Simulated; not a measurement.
# O2Sb4Ba4Cr4, a composed functional: a self-consistent calculation at fixed positions

Program: an electronic-structure code (development build), plane waves with its own PAW datasets. The cell is a known structure type with other elements put in, at an estimated volume. It was generated, and needn't be a real material.

## Input

Lengths are in Å, energies in eV and positions fractional. Keys for the starting density, mixing and convergence are left out.

```yaml
crystal:
  lattice:
    - [4.68679595, 0.0, 0.0]
    - [-2.34339848, 4.05888463, 0.0]
    - [0.0, 0.0, 19.94127308]
  atoms:
    - { symbol: O, position: [0.3333, 0.6667, 0.75] }
    - { symbol: O, position: [0.6666, 0.3333, 0.25] }
    - { symbol: Sb, position: [0.3333, 0.6667, 0.3873] }
    - { symbol: Sb, position: [0.6666, 0.3333, 0.8873] }
    - { symbol: Sb, position: [0.3333, 0.6667, 0.1127] }
    - { symbol: Sb, position: [0.6667, 0.3334, 0.6127] }
    - { symbol: Ba, position: [0.0, 0.0, 0.25] }
    - { symbol: Ba, position: [0.0, 0.0, 0.75] }
    - { symbol: Ba, position: [0.0, 0.0, 0.0] }
    - { symbol: Ba, position: [0.0, 0.0, 0.5] }
    - { symbol: Cr, position: [0.3333, 0.6667, 0.6495] }
    - { symbol: Cr, position: [0.6666, 0.3333, 0.1495] }
    - { symbol: Cr, position: [0.3333, 0.6667, 0.8505] }
    - { symbol: Cr, position: [0.6667, 0.3334, 0.3505] }
kpoints:
  mp_grid: { grid: [5, 5, 1], shift: [0.0, 0.0, 0.5] }
magnetization:
  spin_polarized: false
scf:
  occupations: { method: fermi_dirac, width: 0.119 }
  lower_state_search: "off"
hamiltonian:
  pseudopotentials: { kind: paw }
  xc:
    exchange: { pbe: { weight: 1.0, kappa: 1.044, mu: 0.171 } }
    correlation: lyp
basis:
  ecutwfc: 420
```

## Result

- Free energy: -63943.3893 eV per cell, -4567.3849 eV per atom (its zero depends on the PAW datasets)
- Energy extrapolated to zero smearing: -63942.7291 eV per cell
- Valence electrons: 168
- k-points at the start of the run: 13
- Spin: not polarised

Electrons near each atom are the smooth valence density's integral over a sphere (radii in Å: O 0.95, Sb 1.40, Ba 1.40, Cr 1.40). The spheres may overlap, only waves up to 11 Å⁻¹ are summed, and the values aren't ionic charges.

| Atom | Electrons |
|---|---|
| O 1 | 5.63 |
| O 2 | 5.63 |
| Sb 3 | 13.21 |
| Sb 4 | 13.21 |
| Sb 5 | 13.21 |
| Sb 6 | 13.21 |
| Ba 7 | 7.42 |
| Ba 8 | 7.42 |
| Ba 9 | 7.37 |
| Ba 10 | 7.37 |
| Cr 11 | 13.19 |
| Cr 12 | 13.19 |
| Cr 13 | 13.19 |
| Cr 14 | 13.19 |

Long-wave Fourier components of the smooth valence density, as its integral over the cell times exp(-iG·r), in electrons:

| h k l | d, Å | Re | Im |
|---|---|---|---|
| 0 0 2 | 9.971 | -19.2 | 0.00 |
| 0 0 4 | 4.985 | -48.6 | 0.00 |
| 1 -1 0 | 4.059 | -28.0 | -0.02 |
| 0 1 0 | 4.059 | -28.0 | 0.01 |
| 1 0 0 | 4.059 | -28.0 | -0.01 |
| 1 -1 1 | 3.977 | -14.8 | 0.00 |
| 1 -1 -1 | 3.977 | 14.8 | 0.00 |
| 0 1 1 | 3.977 | -14.8 | 0.00 |
| 0 1 -1 | 3.977 | 14.9 | -0.01 |
| 1 0 1 | 3.977 | 14.8 | 0.00 |
| 1 0 -1 | 3.977 | -14.9 | -0.01 |
| 1 -1 2 | 3.759 | 8.11 | 0.00 |
| 1 -1 -2 | 3.759 | 8.11 | 0.00 |
| 0 1 2 | 3.759 | 8.11 | 0.00 |

This state isn't known to be the ground state.
